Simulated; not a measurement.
# B4Ir4Eu2, PBE: a self-consistent calculation at fixed positions

Program: an electronic-structure code (development build), plane waves with its own PAW datasets. The cell is strained, with displaced atoms. It was generated, and needn't be a real material.

## Input

Lengths are in Å, energies in eV and positions fractional. Keys for the starting density, mixing and convergence are left out.

```yaml
crystal:
  lattice:
    - [-0.004106, 4.718162, 3.005535]
    - [0.080365, -4.706822, 2.987918]
    - [5.362854, -0.053913, -2.929066]
  atoms:
    - { symbol: B, position: [0.696249, 0.795858, 0.257952] }
    - { symbol: B, position: [0.091953, 0.489028, 0.280633] }
    - { symbol: B, position: [0.313051, 0.197766, 0.750663] }
    - { symbol: B, position: [0.980636, 0.58065, 0.763149] }
    - { symbol: Ir, position: [0.798146, 0.495566, 0.00069] }
    - { symbol: Ir, position: [0.021049, 0.763164, 0.521014] }
    - { symbol: Ir, position: [0.282851, 0.541334, 0.008772] }
    - { symbol: Ir, position: [0.993461, 0.226142, 0.483186] }
    - { symbol: Eu, position: [0.386842, 0.143449, 0.277833] }
    - { symbol: Eu, position: [0.642483, 0.872199, 0.744328] }
kpoints:
  mp_grid: { grid: [4, 4, 4], shift: [0.0, 0.5, 0.0] }
magnetization:
  spin_polarized: false
scf:
  occupations: { method: fermi_dirac }
  lower_state_search: "off"
hamiltonian:
  pseudopotentials: { kind: paw }
  xc: pbe
basis:
  ecutwfc: 420
```

## Result

- Free energy: -65890.8397 eV per cell, -6589.0840 eV per atom (its zero depends on the PAW datasets)
- Energy extrapolated to zero smearing: -65889.9812 eV per cell
- Valence electrons: 114
- k-points at the start of the run: 32
- Spin: not polarised

Electrons near each atom are the smooth valence density's integral over a sphere (radii in Å: B 1.15, Ir 1.40, Eu 1.40). The spheres may overlap, only waves up to 11 Å⁻¹ are summed, and the values aren't ionic charges.

| Atom | Electrons |
|---|---|
| B 1 | 3.17 |
| B 2 | 3.19 |
| B 3 | 2.95 |
| B 4 | 3.36 |
| Ir 5 | 16.34 |
| Ir 6 | 16.51 |
| Ir 7 | 16.40 |
| Ir 8 | 16.34 |
| Eu 9 | 14.75 |
| Eu 10 | 14.75 |

Long-wave Fourier components of the smooth valence density, as its integral over the cell times exp(-iG·r), in electrons:

| h k l | d, Å | Re | Im |
|---|---|---|---|
| 0 0 1 | 5.399 | -3.07 | -0.23 |
| 1 -1 0 | 4.712 | -2.25 | 0.44 |
| 0 1 0 | 4.628 | -9.00 | 3.28 |
| 1 0 0 | 4.607 | 12.5 | -0.73 |
| 1 0 -1 | 4.566 | -7.21 | -0.12 |
| 0 1 -1 | 4.519 | -11.5 | 2.36 |
| 1 -1 -1 | 3.582 | 9.03 | 1.22 |
| 1 -1 1 | 3.519 | -19.1 | 2.40 |
| 1 1 -1 | 2.996 | 0.92 | -0.54 |
| 0 1 1 | 2.974 | -37.5 | 4.80 |
| 1 0 1 | 2.950 | -29.2 | 3.24 |
| 1 0 -2 | 2.918 | 29.4 | -0.40 |
| 0 1 -2 | 2.889 | -34.5 | -0.31 |
| 1 -2 0 | 2.708 | 5.56 | 2.12 |

This state isn't known to be the ground state.
